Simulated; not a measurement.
# Fe3ZnN, a composed functional: a self-consistent calculation at fixed positions

Program: an electronic-structure code (development build), plane waves with its own PAW datasets. The cell is a known structure type with other elements put in, then strained and with its atoms displaced. It was generated, and needn't be a real material.

## Input

Lengths are in Å, energies in eV and positions fractional. Keys for the starting density, mixing and convergence are left out.

```yaml
crystal:
  lattice:
    - [3.979182, 0.042217, 0.069588]
    - [0.042217, 3.798103, 0.077223]
    - [0.069588, 0.077223, 3.885732]
  atoms:
    - { symbol: Fe, position: [0.005174, 0.534212, 0.486556], spin: 4.0 }
    - { symbol: Fe, position: [0.484658, 0.022527, 0.476709], spin: -4.0 }
    - { symbol: Fe, position: [0.518817, 0.529393, 0.02734], spin: 4.0 }
    - { symbol: Zn, position: [0.016062, 0.036383, 0.011572] }
    - { symbol: "N", position: [0.527757, 0.461562, 0.462909] }
kpoints:
  mp_grid: { grid: [5, 5, 5], shift: [0, 0, 0] }
magnetization:
  spin_polarized: true
scf:
  occupations: { method: fermi_dirac }
hamiltonian:
  pseudopotentials: { kind: paw }
  xc:
    exchange: pbe
    correlation: pbe
    exx: [{ coeff: 0.333, omega: 0.666 }, { coeff: 0.073 }]
basis:
  ecutwfc: 420
```

## Result

- Free energy: -17138.2502 eV per cell, -3427.6500 eV per atom (its zero depends on the PAW datasets)
- Energy extrapolated to zero smearing: -17138.2350 eV per cell
- Valence electrons: 65
- k-points at the start of the run: 63
- Spin: collinear
- Total spin moment of the cell: about 3.0 μB

Electrons near each atom are the smooth valence density's integral over a sphere (radii in Å: Fe 1.40, Zn 1.40, N 1.02). The spheres may overlap, only waves up to 11 Å⁻¹ are summed, and the values aren't ionic charges. The spin moments are the program's own, from other spheres that don't overlap.

| Atom | Electrons | Spin moment, μB |
|---|---|---|
| Fe 1 | 15.87 | 2.85 |
| Fe 2 | 16.41 | -2.48 |
| Fe 3 | 16.25 | 2.55 |
| Zn 4 | 11.44 | -0.05 |
| N 5 | 5.42 | 0.00 |

Long-wave Fourier components of the smooth valence density, as its integral over the cell times exp(-iG·r), in electrons:

| h k l | d, Å | Re | Im |
|---|---|---|---|
| 1 0 0 | 3.977 | -7.11 | -0.44 |
| 0 0 1 | 3.882 | -7.13 | -6.82 |
| 0 1 0 | 3.795 | -6.85 | 0.17 |
| 1 0 1 | 2.827 | 0.37 | 4.03 |
| 1 1 0 | 2.774 | -0.27 | -2.44 |
| 0 1 1 | 2.769 | 0.23 | 1.47 |
| 1 0 -1 | 2.731 | 0.16 | -1.38 |
| 1 -1 0 | 2.718 | 0.44 | -4.09 |
| 0 1 -1 | 2.661 | 0.17 | -1.16 |
| 1 1 1 | 2.316 | 31.6 | -8.59 |
| 1 -1 -1 | 2.231 | 32.3 | 6.89 |
| 1 -1 1 | 2.221 | 31.1 | 5.77 |
| 1 1 -1 | 2.202 | 31.0 | -7.28 |
| 2 0 0 | 1.988 | 32.9 | -2.92 |

This state isn't known to be the ground state.
